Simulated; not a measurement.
# Pb2Pt4C8, revPBE: a self-consistent calculation at fixed positions

Program: an electronic-structure code (development build), plane waves with its own PAW datasets. The cell is a known structure type with other elements put in, at an estimated volume. It was generated, and needn't be a real material.

## Input

Lengths are in Å, energies in eV and positions fractional. Keys for the starting density, mixing and convergence are left out.

```yaml
crystal:
  lattice:
    - [5.998974, 0.0, 0.0]
    - [-2.781601, 5.900232, 0.0]
    - [-1.754652, -1.579246, 4.905445]
  atoms:
    - { symbol: Pb, position: [0.75, 0.8609, 0.143] }
    - { symbol: Pb, position: [0.25, 0.1391, 0.857] }
    - { symbol: Pt, position: [0.0, 0.5, 0.5] }
    - { symbol: Pt, position: [0.5, 0.0, 0.5] }
    - { symbol: Pt, position: [0.0, 0.5, 0.0] }
    - { symbol: Pt, position: [0.5, 0.5, 0.5] }
    - { symbol: C, position: [0.598, 0.282, 0.35] }
    - { symbol: C, position: [0.402, 0.718, 0.65] }
    - { symbol: C, position: [0.336, 0.5, 0.12] }
    - { symbol: C, position: [0.664, 0.5, 0.88] }
    - { symbol: C, position: [0.163, 0.85, 0.176] }
    - { symbol: C, position: [0.837, 0.15, 0.824] }
    - { symbol: C, position: [0.127, 0.274, 0.481] }
    - { symbol: C, position: [0.873, 0.726, 0.519] }
kpoints:
  mp_grid: { grid: [4, 3, 4], shift: [0.0, 0.5, 0.5] }
magnetization:
  spin_polarized: false
scf:
  occupations: { method: cold, width: 0.0106 }
  lower_state_search: "off"
hamiltonian:
  pseudopotentials: { kind: paw }
  xc: revpbe
basis:
  ecutwfc: 420
```

## Result

- Free energy: -75952.6317 eV per cell, -5425.1880 eV per atom (its zero depends on the PAW datasets)
- Energy extrapolated to zero smearing: -75952.6317 eV per cell
- Valence electrons: 132
- k-points at the start of the run: 24
- Spin: not polarised

Electrons near each atom are the smooth valence density's integral over a sphere (radii in Å: Pb 1.40, Pt 1.40, C 1.06). The spheres may overlap, only waves up to 11 Å⁻¹ are summed, and the values aren't ionic charges.

| Atom | Electrons |
|---|---|
| Pb 1 | 12.12 |
| Pb 2 | 12.12 |
| Pt 3 | 17.81 |
| Pt 4 | 17.70 |
| Pt 5 | 17.85 |
| Pt 6 | 18.15 |
| C 7 | 3.93 |
| C 8 | 3.93 |
| C 9 | 3.87 |
| C 10 | 3.87 |
| C 11 | 3.75 |
| C 12 | 3.75 |
| C 13 | 3.79 |
| C 14 | 3.79 |

Long-wave Fourier components of the smooth valence density, as its integral over the cell times exp(-iG·r), in electrons:

| h k l | d, Å | Re | Im |
|---|---|---|---|
| 0 1 0 | 5.616 | -21.2 | 0.00 |
| 1 -1 0 | 5.201 | -10.9 | 0.00 |
| 1 0 0 | 4.928 | -0.70 | 0.00 |
| 0 0 1 | 4.905 | -18.5 | 0.00 |
| 1 0 -1 | 4.559 | 16.0 | 0.00 |
| 0 1 -1 | 4.428 | -4.21 | 0.00 |
| 1 -1 -1 | 3.888 | 3.73 | 0.00 |
| 1 -1 1 | 3.317 | 10.8 | 0.00 |
| 1 1 -1 | 3.271 | -14.7 | 0.00 |
| 0 1 1 | 3.236 | 13.9 | 0.00 |
| 1 -2 0 | 3.225 | 9.01 | 0.00 |
| 1 1 0 | 3.032 | -26.6 | 0.00 |
| 1 0 1 | 2.919 | 26.4 | 0.00 |
| 2 -1 -1 | 2.897 | -20.0 | 0.00 |

This state isn't known to be the ground state.
